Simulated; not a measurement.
# NaLi5Sn4, PBE: a self-consistent calculation at fixed positions

Program: an electronic-structure code (development build), plane waves with its own PAW datasets. The cell is strained, with displaced atoms. It was generated, and needn't be a real material.

## Input

Lengths are in Å, energies in eV and positions fractional. Keys for the starting density, mixing and convergence are left out.

```yaml
crystal:
  lattice:
    - [4.572716, -0.070434, -0.094115]
    - [-2.347355, 4.051748, 0.060009]
    - [-2.517967, 1.407633, 10.50895]
  atoms:
    - { symbol: Na, position: [0.500316, 0.491438, 0.498397] }
    - { symbol: Li, position: [0.589721, 0.403594, 0.777225] }
    - { symbol: Li, position: [0.939307, 0.054306, 0.816032] }
    - { symbol: Sn, position: [0.774287, 0.243486, 0.304993] }
    - { symbol: Sn, position: [0.683342, 0.330555, 0.036244] }
    - { symbol: Li, position: [0.850034, 0.144754, 0.561967] }
    - { symbol: Sn, position: [0.227746, 0.778429, 0.660268] }
    - { symbol: Li, position: [0.053607, 0.937184, 0.182229] }
    - { symbol: Sn, position: [0.306333, 0.680959, 0.939693] }
    - { symbol: Li, position: [0.148268, 0.86868, 0.414617] }
kpoints:
  mp_grid: { grid: [5, 5, 2], shift: [0.0, 0.5, 0.0] }
magnetization:
  spin_polarized: false
scf:
  occupations: { method: gaussian, width: 0.0244 }
  lower_state_search: "off"
hamiltonian:
  pseudopotentials: { kind: paw }
  xc: pbe
basis:
  ecutwfc: 420
```

## Result

- Free energy: -26608.1365 eV per cell, -2660.8136 eV per atom (its zero depends on the PAW datasets)
- Energy extrapolated to zero smearing: -26608.1360 eV per cell
- Valence electrons: 80
- k-points at the start of the run: 26
- Spin: not polarised

Electrons near each atom are the smooth valence density's integral over a sphere (radii in Å: Na 1.40, Li 1.40, Sn 1.40). The spheres may overlap, only waves up to 11 Å⁻¹ are summed, and the values aren't ionic charges.

| Atom | Electrons |
|---|---|
| Na 1 | 8.42 |
| Li 2 | 2.79 |
| Li 3 | 2.69 |
| Sn 4 | 12.31 |
| Sn 5 | 12.39 |
| Li 6 | 2.85 |
| Sn 7 | 12.39 |
| Li 8 | 2.62 |
| Sn 9 | 12.36 |
| Li 10 | 2.89 |

Long-wave Fourier components of the smooth valence density, as its integral over the cell times exp(-iG·r), in electrons:

| h k l | d, Å | Re | Im |
|---|---|---|---|
| 0 0 1 | 10.451 | 2.64 | 2.95 |
| 0 0 2 | 5.225 | 9.91 | 1.13 |
| 1 -1 -1 | 4.011 | -6.51 | -0.89 |
| 0 1 0 | 3.980 | -9.19 | -1.41 |
| 0 1 1 | 3.895 | -22.3 | -2.69 |
| 1 0 0 | 3.874 | -7.15 | 0.95 |
| 1 -1 0 | 3.862 | -21.6 | -4.49 |
| 1 0 -1 | 3.832 | -20.7 | 4.66 |
| 1 -1 -2 | 3.637 | 14.7 | -0.89 |
| 0 1 -1 | 3.566 | 14.6 | -0.30 |
| 0 0 3 | 3.484 | 15.8 | 6.24 |
| 1 0 1 | 3.462 | 15.8 | -0.27 |
| 0 1 2 | 3.390 | -10.2 | -0.06 |
| 1 0 -2 | 3.373 | -10.4 | -1.10 |

This state isn't known to be the ground state.
